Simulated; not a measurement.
# Tl2Sn2, a composed functional: a self-consistent calculation at fixed positions

Program: an electronic-structure code (development build), plane waves with its own PAW datasets. The cell matches entry 1539744 of the Crystallography Open Database, at 0.992 times its volume per atom.

## Input

Lengths are in Å, energies in eV and positions fractional. Keys for the starting density, mixing and convergence are left out.

```yaml
crystal:
  lattice:
    - [5.0974542, 0.0, 0.0]
    - [0.0, 5.0974542, 0.0]
    - [0.0, 0.0, 4.36255127]
  atoms:
    - { symbol: Tl, position: [0.5, 0.5, 0.0] }
    - { symbol: Sn, position: [0.0, 0.5, 0.5] }
    - { symbol: Sn, position: [0.5, 0.0, 0.5] }
    - { symbol: Tl, position: [0.0, 0.0, 0.0] }
kpoints:
  mp_grid: { grid: [4, 4, 4], shift: [0.5, 0.5, 0.0] }
magnetization:
  spin_polarized: false
scf:
  occupations: { method: fermi_dirac }
  lower_state_search: "off"
hamiltonian:
  pseudopotentials: { kind: paw }
  xc: { exchange: slater, correlation: lda }
basis:
  ecutwfc: 420
```

## Result

- Free energy: -34051.9257 eV per cell, -8512.9814 eV per atom (its zero depends on the PAW datasets)
- Energy extrapolated to zero smearing: -34051.8755 eV per cell
- Valence electrons: 54
- k-points at the start of the run: 9
- Spin: not polarised

Electrons near each atom are the smooth valence density's integral over a sphere (radii in Å: Tl 1.40, Sn 1.40). The spheres may overlap, only waves up to 11 Å⁻¹ are summed, and the values aren't ionic charges.

| Atom | Electrons |
|---|---|
| Tl 1 | 11.27 |
| Sn 2 | 12.10 |
| Sn 3 | 12.10 |
| Tl 4 | 11.27 |

Long-wave Fourier components of the smooth valence density, as its integral over the cell times exp(-iG·r), in electrons:

| h k l | d, Å | Re | Im |
|---|---|---|---|
| 0 0 1 | 4.363 | -2.18 | 0.00 |
| 1 1 0 | 3.604 | -2.27 | 0.00 |
| 1 -1 0 | 3.604 | -2.27 | 0.00 |
| 1 1 1 | 2.779 | 27.7 | 0.00 |
| 1 1 -1 | 2.779 | 27.7 | 0.00 |
| 1 -1 1 | 2.779 | 27.7 | 0.00 |
| 1 -1 -1 | 2.779 | 27.7 | 0.00 |
| 0 2 0 | 2.549 | 25.2 | 0.00 |
| 2 0 0 | 2.549 | 25.2 | 0.00 |
| 0 2 1 | 2.201 | -2.76 | 0.00 |
| 0 2 -1 | 2.201 | -2.76 | 0.00 |
| 2 0 1 | 2.201 | -2.76 | 0.00 |
| 2 0 -1 | 2.201 | -2.76 | 0.00 |
| 0 0 2 | 2.181 | 20.5 | 0.00 |

This state isn't known to be the ground state.
